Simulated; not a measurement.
# B2Pd3Hf, a composed functional: a self-consistent calculation at fixed positions

Program: an electronic-structure code (development build), plane waves with its own PAW datasets. The cell is disordered. It was generated, and needn't be a real material.

## Input

Lengths are in Å, energies in eV and positions fractional. Keys for the starting density, mixing and convergence are left out.

```yaml
crystal:
  lattice:
    - [4.004123, -0.089096, 0.184575]
    - [-0.930718, 4.344536, 0.68959]
    - [0.025734, -0.39513, 4.595358]
  atoms:
    - { symbol: B, position: [0.804332, 0.802677, 0.498069] }
    - { symbol: B, position: [0.158817, 0.271644, 0.614305] }
    - { symbol: Pd, position: [0.338013, 0.935959, 0.39261] }
    - { symbol: Pd, position: [0.462625, 0.482108, 0.234312] }
    - { symbol: Pd, position: [0.026808, 0.711712, 0.979279] }
    - { symbol: Hf, position: [0.632382, 0.119071, 0.861834] }
kpoints:
  mp_grid: { grid: [5, 4, 4], shift: [0.5, 0.0, 0.5] }
magnetization:
  spin_polarized: false
scf:
  occupations: { method: fermi_dirac, width: 0.0322 }
  lower_state_search: "off"
hamiltonian:
  pseudopotentials: { kind: paw }
  xc: { exchange: r2scan, correlation: pbe }
basis:
  ecutwfc: 500
```

## Result

- Free energy: -36997.2136 eV per cell, -6166.2023 eV per atom (its zero depends on the PAW datasets)
- Energy extrapolated to zero smearing: -36997.2094 eV per cell
- Valence electrons: 86
- k-points at the start of the run: 40
- Spin: not polarised

Electrons near each atom are the smooth valence density's integral over a sphere (radii in Å: B 1.15, Pd 1.40, Hf 1.40). The spheres may overlap, only waves up to 11 Å⁻¹ are summed, and the values aren't ionic charges.

| Atom | Electrons |
|---|---|
| B 1 | 2.75 |
| B 2 | 2.82 |
| Pd 3 | 18.14 |
| Pd 4 | 17.95 |
| Pd 5 | 17.66 |
| Hf 6 | 24.23 |

Long-wave Fourier components of the smooth valence density, as its integral over the cell times exp(-iG·r), in electrons:

| h k l | d, Å | Re | Im |
|---|---|---|---|
| 0 0 1 | 4.590 | 14.7 | -4.24 |
| 0 1 0 | 4.370 | 11.3 | 3.66 |
| 1 0 0 | 3.900 | -18.9 | -2.18 |
| 0 1 1 | 3.305 | 5.94 | 14.8 |
| 1 -1 0 | 3.304 | -18.4 | -14.6 |
| 1 0 1 | 3.081 | -11.3 | 22.0 |
| 0 1 -1 | 3.042 | -14.5 | -14.5 |
| 1 0 -1 | 2.874 | 23.5 | 5.10 |
| 1 -1 -1 | 2.685 | -5.52 | 12.8 |
| 1 -1 1 | 2.678 | -11.2 | -21.7 |
| 1 1 0 | 2.630 | 5.76 | 19.6 |
| 1 1 1 | 2.384 | -12.1 | 17.6 |
| 0 0 2 | 2.295 | 0.23 | 22.4 |
| 1 1 -1 | 2.192 | 15.6 | 31.1 |

This state isn't known to be the ground state.
